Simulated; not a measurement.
# Te4Pb3, a composed functional: a self-consistent calculation at fixed positions

Program: an electronic-structure code (development build), plane waves with its own PAW datasets. The cell is a crystal's, with a point defect. It was generated, and needn't be a real material.

## Input

Lengths are in Å, energies in eV and positions fractional. Keys for the starting density, mixing and convergence are left out.

```yaml
crystal:
  lattice:
    - [-3.327825, 0.085394, 3.221134]
    - [3.195413, -6.23392, 2.917934]
    - [3.002092, 6.211388, 3.066189]
  atoms:
    - { symbol: Te, position: [0.970111, 0.249567, 0.747235] }
    - { symbol: Te, position: [0.998645, 0.748126, 0.239057] }
    - { symbol: Te, position: [0.522029, 0.245096, 0.241821] }
    - { symbol: Te, position: [0.478146, 0.733626, 0.73161] }
    - { symbol: Pb, position: [0.007332, 0.987493, 0.013531] }
    - { symbol: Pb, position: [0.00501, 0.498796, 0.491641] }
    - { symbol: Pb, position: [0.508342, 0.507721, 0.997843] }
kpoints:
  mp_grid: { grid: [4, 3, 3], shift: [0.0, 0.0, 0.0] }
magnetization:
  spin_polarized: false
scf:
  occupations: { method: tetrahedron }
  lower_state_search: "off"
hamiltonian:
  pseudopotentials: { kind: paw }
  xc: { exchange: b88, correlation: lda }
basis:
  ecutwfc: 420
```

## Result

- Free energy: -64384.9864 eV per cell, -9197.8552 eV per atom (its zero depends on the PAW datasets)
- Valence electrons: 106
- k-points at the start of the run: 19
- Spin: not polarised

Electrons near each atom are the smooth valence density's integral over a sphere (radii in Å: Te 1.40, Pb 1.40). The spheres may overlap, only waves up to 11 Å⁻¹ are summed, and the values aren't ionic charges.

| Atom | Electrons |
|---|---|
| Te 1 | 14.09 |
| Te 2 | 14.16 |
| Te 3 | 14.16 |
| Te 4 | 14.17 |
| Pb 5 | 11.96 |
| Pb 6 | 11.97 |
| Pb 7 | 11.94 |

Long-wave Fourier components of the smooth valence density, as its integral over the cell times exp(-iG·r), in electrons:

| h k l | d, Å | Re | Im |
|---|---|---|---|
| 0 1 0 | 7.094 | -13.3 | 1.34 |
| 0 0 1 | 7.066 | 11.9 | -1.50 |
| 0 1 -1 | 6.219 | 11.5 | 2.64 |
| 1 0 0 | 4.626 | 10.3 | 2.20 |
| 0 1 1 | 4.305 | 10.1 | -1.52 |
| 1 -1 0 | 3.965 | 4.86 | -0.87 |
| 1 0 -1 | 3.881 | -9.03 | 2.09 |
| 1 0 1 | 3.860 | -6.92 | -0.96 |
| 1 1 0 | 3.791 | 14.9 | 0.09 |
| 1 -1 1 | 3.781 | -17.4 | -5.05 |
| 0 2 -1 | 3.742 | 7.46 | 1.44 |
| 0 1 -2 | 3.729 | -10.9 | 3.90 |
| 1 1 -1 | 3.647 | -16.9 | -1.64 |
| 0 2 0 | 3.547 | -16.8 | -2.50 |

This state isn't known to be the ground state.
